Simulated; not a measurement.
# Y2C2Se2, PBE: a self-consistent calculation at fixed positions

Program: an electronic-structure code (development build), plane waves with its own PAW datasets. The cell is a known structure type with other elements put in, at an estimated volume. It was generated, and needn't be a real material.

## Input

Lengths are in Å, energies in eV and positions fractional. Keys for the starting density, mixing and convergence are left out.

```yaml
crystal:
  lattice:
    - [0.0, 3.515442, 0.0]
    - [3.261741, -1.757721, 0.0]
    - [0.492207, 0.0, -9.455067]
  atoms:
    - { symbol: "Y", position: [0.147, 0.294, 0.864] }
    - { symbol: "Y", position: [0.853, 0.706, 0.136] }
    - { symbol: C, position: [0.42366, 0.84732, 0.9694] }
    - { symbol: C, position: [0.57634, 0.15268, 0.0306] }
    - { symbol: Se, position: [0.1707, 0.3414, 0.3324] }
    - { symbol: Se, position: [0.8293, 0.6586, 0.6676] }
kpoints:
  mp_grid: { grid: [6, 6, 2], shift: [0.0, 0.0, 0.5] }
magnetization:
  spin_polarized: false
scf:
  occupations: { method: fermi_dirac }
  lower_state_search: "off"
hamiltonian:
  pseudopotentials: { kind: paw }
  xc: pbe
basis:
  ecutwfc: 420
```

## Result

- Free energy: -19138.5251 eV per cell, -3189.7542 eV per atom (its zero depends on the PAW datasets)
- Energy extrapolated to zero smearing: -19138.4626 eV per cell
- Valence electrons: 62
- k-points at the start of the run: 21
- Spin: not polarised

Electrons near each atom are the smooth valence density's integral over a sphere (radii in Å: Y 1.40, C 1.06, Se 1.40). The spheres may overlap, only waves up to 11 Å⁻¹ are summed, and the values aren't ionic charges.

| Atom | Electrons |
|---|---|
| Y 1 | 9.36 |
| Y 2 | 9.36 |
| C 3 | 4.81 |
| C 4 | 4.81 |
| Se 5 | 14.95 |
| Se 6 | 14.95 |

Long-wave Fourier components of the smooth valence density, as its integral over the cell times exp(-iG·r), in electrons:

| h k l | d, Å | Re | Im |
|---|---|---|---|
| 0 0 1 | 9.455 | 5.40 | 0.00 |
| 0 0 2 | 4.728 | -9.89 | 0.00 |
| 0 1 0 | 3.257 | -12.7 | 0.00 |
| 0 0 3 | 3.152 | 17.3 | 0.00 |
| 0 1 1 | 3.130 | -2.44 | 0.00 |
| 1 0 0 | 3.094 | 12.8 | 0.00 |
| 1 -1 0 | 3.094 | 12.8 | 0.00 |
| 0 1 -1 | 3.031 | 15.6 | 0.00 |
| 1 0 1 | 2.962 | -14.9 | 0.00 |
| 1 -1 -1 | 2.962 | -14.9 | 0.00 |
| 1 0 -1 | 2.919 | 4.64 | 0.00 |
| 1 -1 1 | 2.919 | 4.64 | 0.00 |
| 0 1 2 | 2.750 | 30.7 | 0.00 |
| 0 1 -2 | 2.619 | -13.4 | 0.00 |

This state isn't known to be the ground state.
